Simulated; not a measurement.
# Gd2Sm, PBE: a self-consistent calculation at fixed positions

Program: an electronic-structure code (development build), plane waves with its own PAW datasets. The cell is a known structure type with other elements put in, then strained and with its atoms displaced. It was generated, and needn't be a real material.

## Input

Lengths are in Å, energies in eV and positions fractional. Keys for the starting density, mixing and convergence are left out.

```yaml
crystal:
  lattice:
    - [0.098624, 4.61302, 0.008115]
    - [4.73147, 0.098624, 0.105938]
    - [2.285442, 2.345895, -5.547235]
  atoms:
    - { symbol: Gd, position: [0.743648, 0.257561, 0.511621], spin: 7.0 }
    - { symbol: Gd, position: [0.284411, 0.823493, 0.439178], spin: 7.0 }
    - { symbol: Sm, position: [0.998727, 0.074431, 0.963071], spin: 5.0 }
kpoints:
  mp_grid: { grid: [4, 4, 3], shift: [0.0, 0.5, 0.0] }
magnetization:
  spin_polarized: true
scf:
  occupations: { method: fermi_dirac }
hamiltonian:
  pseudopotentials: { kind: paw }
  xc: pbe
basis:
  ecutwfc: 420
```

## Result

- Free energy: -26907.3855 eV per cell, -8969.1285 eV per atom (its zero depends on the PAW datasets)
- Energy extrapolated to zero smearing: -26907.1745 eV per cell
- Valence electrons: 52
- k-points at the start of the run: 24
- Spin: collinear
- Total spin moment of the cell: about 22.1 μB

Electrons near each atom are the smooth valence density's integral over a sphere (radii in Å: Gd 1.40, Sm 1.40). The spheres may overlap, only waves up to 11 Å⁻¹ are summed, and the values aren't ionic charges. The spin moments are the program's own, from other spheres that don't overlap.

| Atom | Electrons | Spin moment, μB |
|---|---|---|
| Gd 1 | 15.79 | 7.35 |
| Gd 2 | 15.77 | 7.33 |
| Sm 3 | 13.75 | 5.98 |

Long-wave Fourier components of the smooth valence density, as its integral over the cell times exp(-iG·r), in electrons:

| h k l | d, Å | Re | Im |
|---|---|---|---|
| 0 0 1 | 5.600 | -16.1 | -1.48 |
| 0 1 0 | 4.426 | 15.7 | -6.63 |
| 0 1 1 | 4.284 | 11.5 | -2.70 |
| 1 0 0 | 4.266 | 7.94 | 0.39 |
| 1 0 1 | 4.260 | 8.34 | 2.52 |
| 1 1 1 | 3.371 | -12.6 | 2.01 |
| 1 -1 0 | 3.232 | -13.1 | 0.71 |
| 0 1 -1 | 2.996 | -1.44 | -2.08 |
| 1 1 0 | 2.933 | 25.8 | -10.3 |
| 1 0 -1 | 2.904 | 14.9 | -3.55 |
| 1 0 2 | 2.898 | 13.7 | 5.19 |
| 0 1 2 | 2.867 | 3.32 | -0.28 |
| 1 1 2 | 2.846 | 28.0 | -0.62 |
| 1 -1 1 | 2.836 | 24.2 | 11.4 |

This state isn't known to be the ground state. An open f shell has many self-consistent states, and a run often ends in a higher one.
